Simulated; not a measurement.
# Ca2Pb6, HSE06: a self-consistent calculation at fixed positions

Program: an electronic-structure code (development build), plane waves with its own PAW datasets. The cell is strained, with displaced atoms. It was generated, and needn't be a real material.

## Input

Lengths are in Å, energies in eV and positions fractional. Keys for the starting density, mixing and convergence are left out.

```yaml
crystal:
  lattice:
    - [4.917311, -0.00031, -4.91476]
    - [-0.002321, 4.913297, -0.002011]
    - [4.928427, -0.004331, 4.925876]
  atoms:
    - { symbol: Ca, position: [0.999966, 0.974946, 0.999649] }
    - { symbol: Ca, position: [0.503518, 0.001711, 0.50064] }
    - { symbol: Pb, position: [0.253189, 0.524239, 0.740935] }
    - { symbol: Pb, position: [0.7443, 0.504022, 0.245331] }
    - { symbol: Pb, position: [0.005109, 0.001255, 0.504139] }
    - { symbol: Pb, position: [0.495543, 0.999952, 0.003103] }
    - { symbol: Pb, position: [0.247275, 0.507593, 0.248965] }
    - { symbol: Pb, position: [0.740171, 0.497856, 0.744298] }
kpoints:
  mp_grid: { grid: [2, 2, 2], shift: [0, 0, 0] }
magnetization:
  spin_polarized: false
scf:
  occupations: { method: cold, width: 0.236 }
hamiltonian:
  pseudopotentials: { kind: paw }
  xc: hse06
basis:
  ecutwfc: 420
```

## Result

The hybrid ran on the mesh above. Its free energy and density were then corrected to a 3×4×3 mesh, by adding the change that a PBE run showed between the two meshes.

- Free energy: -75097.8058 eV per cell, -9387.2257 eV per atom (its zero depends on the PAW datasets)
- Valence electrons: 104
- k-points at the start of the run: 8
- Spin: not polarised

Electrons near each atom are the smooth valence density's integral over a sphere (radii in Å: Ca 1.40, Pb 1.40). The spheres may overlap, only waves up to 11 Å⁻¹ are summed, and the values aren't ionic charges.

| Atom | Electrons |
|---|---|
| Ca 1 | 8.36 |
| Ca 2 | 8.37 |
| Pb 3 | 12.01 |
| Pb 4 | 12.00 |
| Pb 5 | 12.01 |
| Pb 6 | 12.02 |
| Pb 7 | 12.00 |
| Pb 8 | 12.00 |

Long-wave Fourier components of the smooth valence density, as its integral over the cell times exp(-iG·r), in electrons:

| h k l | d, Å | Re | Im |
|---|---|---|---|
| 0 0 1 | 6.968 | -0.70 | 0.11 |
| 1 0 0 | 6.952 | -1.23 | -0.57 |
| 1 0 1 | 4.923 | -6.34 | 0.16 |
| 1 0 -1 | 4.920 | -6.34 | 0.56 |
| 0 1 0 | 4.913 | -6.30 | 3.33 |
| 0 1 -1 | 4.018 | 1.08 | 0.95 |
| 0 1 1 | 4.013 | -0.17 | 1.39 |
| 1 -1 0 | 4.013 | -0.93 | -1.58 |
| 1 1 0 | 4.012 | 2.67 | 0.55 |
| 0 0 2 | 3.484 | -4.78 | -3.03 |
| 1 -1 1 | 3.479 | -4.84 | -1.77 |
| 1 1 -1 | 3.478 | -5.19 | -1.64 |
| 2 0 0 | 3.476 | -4.78 | -1.97 |
| 1 1 1 | 3.476 | -4.97 | 2.66 |

This state isn't known to be the ground state.
